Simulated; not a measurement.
# B2O6V2, r2SCAN: a self-consistent calculation at fixed positions

Program: an electronic-structure code (development build), plane waves with its own PAW datasets. The cell matches entry 2310095 of the Crystallography Open Database, at 0.987 times its volume per atom.

## Input

Lengths are in Å, energies in eV and positions fractional. Keys for the starting density, mixing and convergence are left out.

```yaml
crystal:
  lattice:
    - [2.27623691, 1.31418461, 4.75190463]
    - [-2.27623691, 1.31418461, 4.75190463]
    - [0.0, -2.62836922, 4.75190463]
  atoms:
    - { symbol: B, position: [0.25, 0.25, 0.25] }
    - { symbol: B, position: [0.75, 0.75, 0.75] }
    - { symbol: O, position: [0.95, 0.25, 0.55] }
    - { symbol: O, position: [0.55, 0.95, 0.25] }
    - { symbol: O, position: [0.25, 0.55, 0.95] }
    - { symbol: O, position: [0.05, 0.75, 0.45] }
    - { symbol: O, position: [0.45, 0.05, 0.75] }
    - { symbol: O, position: [0.75, 0.45, 0.05] }
    - { symbol: V, position: [0.0, 0.0, 0.0] }
    - { symbol: V, position: [0.5, 0.5, 0.5] }
kpoints:
  mp_grid: { grid: [5, 5, 5], shift: [0.5, 0.5, 0.5] }
magnetization:
  spin_polarized: true
scf:
  occupations: { method: cold, width: 0.0109 }
hamiltonian:
  pseudopotentials: { kind: paw }
  xc: r2scan
basis:
  ecutwfc: 500
```

## Result

- Free energy: -9569.3940 eV per cell, -956.9394 eV per atom (its zero depends on the PAW datasets)
- Energy extrapolated to zero smearing: -9569.3940 eV per cell
- Valence electrons: 68
- k-points at the start of the run: 63 (the crystal's symmetry wasn't imposed)
- Spin: collinear
- Total spin moment of the cell: about -4.0 μB

Electrons near each atom are the smooth valence density's integral over a sphere (radii in Å: B 1.15, O 0.95, V 1.40). The spheres may overlap, only waves up to 11 Å⁻¹ are summed, and the values aren't ionic charges. The spin moments are the program's own, from other spheres that don't overlap.

| Atom | Electrons | Spin moment, μB |
|---|---|---|
| B 1 | 5.46 | -0.01 |
| B 2 | 5.46 | -0.01 |
| O 3 | 5.99 | 0.01 |
| O 4 | 5.99 | 0.01 |
| O 5 | 5.99 | 0.01 |
| O 6 | 5.99 | 0.01 |
| O 7 | 5.99 | 0.01 |
| O 8 | 5.99 | 0.01 |
| V 9 | 12.85 | -1.57 |
| V 10 | 12.85 | -1.57 |

Long-wave Fourier components of the smooth valence density, as its integral over the cell times exp(-iG·r), in electrons:

| h k l | d, Å | Re | Im |
|---|---|---|---|
| 0 1 1 | 3.450 | 11.5 | 0.00 |
| 1 0 1 | 3.450 | 11.5 | 0.00 |
| 1 1 0 | 3.450 | 11.5 | 0.00 |
| 1 2 1 | 2.644 | 20.1 | 0.00 |
| 2 1 1 | 2.644 | 20.1 | 0.00 |
| 1 1 2 | 2.644 | 20.1 | 0.00 |
| 2 2 2 | 2.376 | -10.4 | 0.00 |
| 1 -1 0 | 2.276 | 4.05 | 0.00 |
| 0 1 -1 | 2.276 | 4.05 | 0.00 |
| 1 0 -1 | 2.276 | 4.05 | 0.00 |
| 0 2 1 | 2.053 | 15.9 | 0.00 |
| 2 0 1 | 2.053 | -15.9 | 0.00 |
| 1 2 0 | 2.053 | -15.9 | 0.00 |
| 2 1 0 | 2.053 | 15.9 | 0.00 |

This state isn't known to be the ground state.
